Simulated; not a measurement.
# MgF6Cr, PBE: a self-consistent calculation at fixed positions

Program: an electronic-structure code (development build), plane waves with its own PAW datasets. The cell is a known structure type with other elements put in, at an estimated volume. It was generated, and needn't be a real material.

## Input

Lengths are in Å, energies in eV and positions fractional. Keys for the starting density, mixing and convergence are left out.

```yaml
crystal:
  lattice:
    - [3.403064, 1.964759, 2.209577]
    - [-3.403064, 1.964759, 2.209577]
    - [0.0, -3.929518, 2.209577]
  atoms:
    - { symbol: Mg, position: [0.5, 0.5, 0.5] }
    - { symbol: F, position: [0.26, 0.897, 0.26] }
    - { symbol: F, position: [0.26, 0.26, 0.897] }
    - { symbol: F, position: [0.897, 0.26, 0.26] }
    - { symbol: F, position: [0.74, 0.103, 0.74] }
    - { symbol: F, position: [0.103, 0.74, 0.74] }
    - { symbol: F, position: [0.74, 0.74, 0.103] }
    - { symbol: Cr, position: [0.0, 0.0, 0.0] }
kpoints:
  mp_grid: { grid: [4, 4, 4], shift: [0.5, 0.5, 0.5] }
magnetization:
  spin_polarized: false
scf:
  occupations: { method: fermi_dirac }
  lower_state_search: "off"
hamiltonian:
  pseudopotentials: { kind: paw }
  xc: pbe
basis:
  ecutwfc: 420
```

## Result

- Free energy: -10152.7623 eV per cell, -1269.0953 eV per atom (its zero depends on the PAW datasets)
- Energy extrapolated to zero smearing: -10152.5980 eV per cell
- Valence electrons: 66
- k-points at the start of the run: 10
- Spin: not polarised

Electrons near each atom are the smooth valence density's integral over a sphere (radii in Å: Mg 1.40, F 0.96, Cr 1.40). The spheres may overlap, only waves up to 11 Å⁻¹ are summed, and the values aren't ionic charges.

| Atom | Electrons |
|---|---|
| Mg 1 | 8.32 |
| F 2 | 6.80 |
| F 3 | 6.80 |
| F 4 | 6.80 |
| F 5 | 6.80 |
| F 6 | 6.80 |
| F 7 | 6.80 |
| Cr 8 | 17.89 |

Long-wave Fourier components of the smooth valence density, as its integral over the cell times exp(-iG·r), in electrons:

| h k l | d, Å | Re | Im |
|---|---|---|---|
| 0 0 1 | 4.405 | 11.7 | 0.00 |
| 0 1 0 | 4.405 | 11.7 | 0.00 |
| 1 0 0 | 4.405 | 11.7 | 0.00 |
| 0 1 -1 | 3.403 | 13.5 | 0.00 |
| 1 0 -1 | 3.403 | 13.5 | 0.00 |
| 1 -1 0 | 3.403 | 13.5 | 0.00 |
| 0 1 1 | 2.889 | 17.0 | 0.00 |
| 1 0 1 | 2.889 | 17.0 | 0.00 |
| 1 1 0 | 2.889 | 17.0 | 0.00 |
| 1 1 -1 | 2.693 | 10.9 | 0.00 |
| 1 -1 1 | 2.693 | 10.9 | 0.00 |
| 1 -1 -1 | 2.693 | 10.9 | 0.00 |
| 1 1 1 | 2.210 | -21.9 | 0.00 |
| 0 0 2 | 2.202 | -1.68 | 0.00 |

This state isn't known to be the ground state.
